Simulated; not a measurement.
# Ti2Ge2Nd2, PBE: a self-consistent calculation at fixed positions

Program: an electronic-structure code (development build), plane waves with its own PAW datasets. The cell is strained, with displaced atoms. It was generated, and needn't be a real material.

## Input

Lengths are in Å, energies in eV and positions fractional. Keys for the starting density, mixing and convergence are left out.

```yaml
crystal:
  lattice:
    - [4.193351, 0.015334, 0.042102]
    - [0.015334, 4.190495, -0.000279]
    - [0.08027, -0.000532, 8.130854]
  atoms:
    - { symbol: Ti, position: [0.744731, 0.243479, 0.003029], spin: 1.0 }
    - { symbol: Ti, position: [0.233116, 0.781529, 0.010219], spin: 1.0 }
    - { symbol: Ge, position: [0.250327, 0.241244, 0.232068], spin: 0.0 }
    - { symbol: Ge, position: [0.750449, 0.744183, 0.772776], spin: 0.0 }
    - { symbol: Nd, position: [0.249602, 0.245509, 0.667395], spin: 3.0 }
    - { symbol: Nd, position: [0.765702, 0.736643, 0.322355], spin: 3.0 }
kpoints:
  mp_grid: { grid: [4, 4, 3], shift: [0.0, 0.0, 0.0] }
magnetization:
  spin_polarized: true
scf:
  occupations: { method: cold, width: 0.0339 }
hamiltonian:
  pseudopotentials: { kind: paw }
  xc: pbe
basis:
  ecutwfc: 420
```

## Result

- Free energy: -28254.4705 eV per cell, -4709.0784 eV per atom (its zero depends on the PAW datasets)
- Energy extrapolated to zero smearing: -28254.4706 eV per cell
- Valence electrons: 80
- k-points at the start of the run: 26
- Spin: collinear
- Total spin moment of the cell: about 7.9 μB

Electrons near each atom are the smooth valence density's integral over a sphere (radii in Å: Ti 1.40, Ge 1.40, Nd 1.40). The spheres may overlap, only waves up to 11 Å⁻¹ are summed, and the values aren't ionic charges. The spin moments are the program's own, from other spheres that don't overlap.

| Atom | Electrons | Spin moment, μB |
|---|---|---|
| Ti 1 | 10.78 | 0.29 |
| Ti 2 | 10.78 | 0.20 |
| Ge 3 | 13.13 | -0.04 |
| Ge 4 | 13.06 | -0.04 |
| Nd 5 | 11.55 | 3.29 |
| Nd 6 | 11.58 | 3.28 |

Long-wave Fourier components of the smooth valence density, as its integral over the cell times exp(-iG·r), in electrons:

| h k l | d, Å | Re | Im |
|---|---|---|---|
| 0 0 1 | 8.130 | 14.0 | -1.35 |
| 1 0 0 | 4.193 | 1.62 | 0.03 |
| 0 1 0 | 4.190 | 1.88 | -0.19 |
| 0 0 2 | 4.065 | -14.3 | -1.46 |
| 1 0 1 | 3.757 | -7.05 | 0.14 |
| 0 1 -1 | 3.725 | 8.77 | 0.92 |
| 0 1 1 | 3.724 | -4.29 | 0.37 |
| 1 0 -1 | 3.696 | 7.60 | 1.57 |
| 1 1 0 | 2.975 | -18.0 | -1.08 |
| 1 -1 0 | 2.953 | 18.1 | -4.35 |
| 1 0 2 | 2.948 | -15.8 | 0.01 |
| 0 1 -2 | 2.918 | 16.3 | 0.28 |
| 0 1 2 | 2.917 | -12.7 | -1.73 |
| 1 0 -2 | 2.890 | 15.7 | -0.80 |

This state isn't known to be the ground state. An open f shell has many self-consistent states, and a run often ends in a higher one.
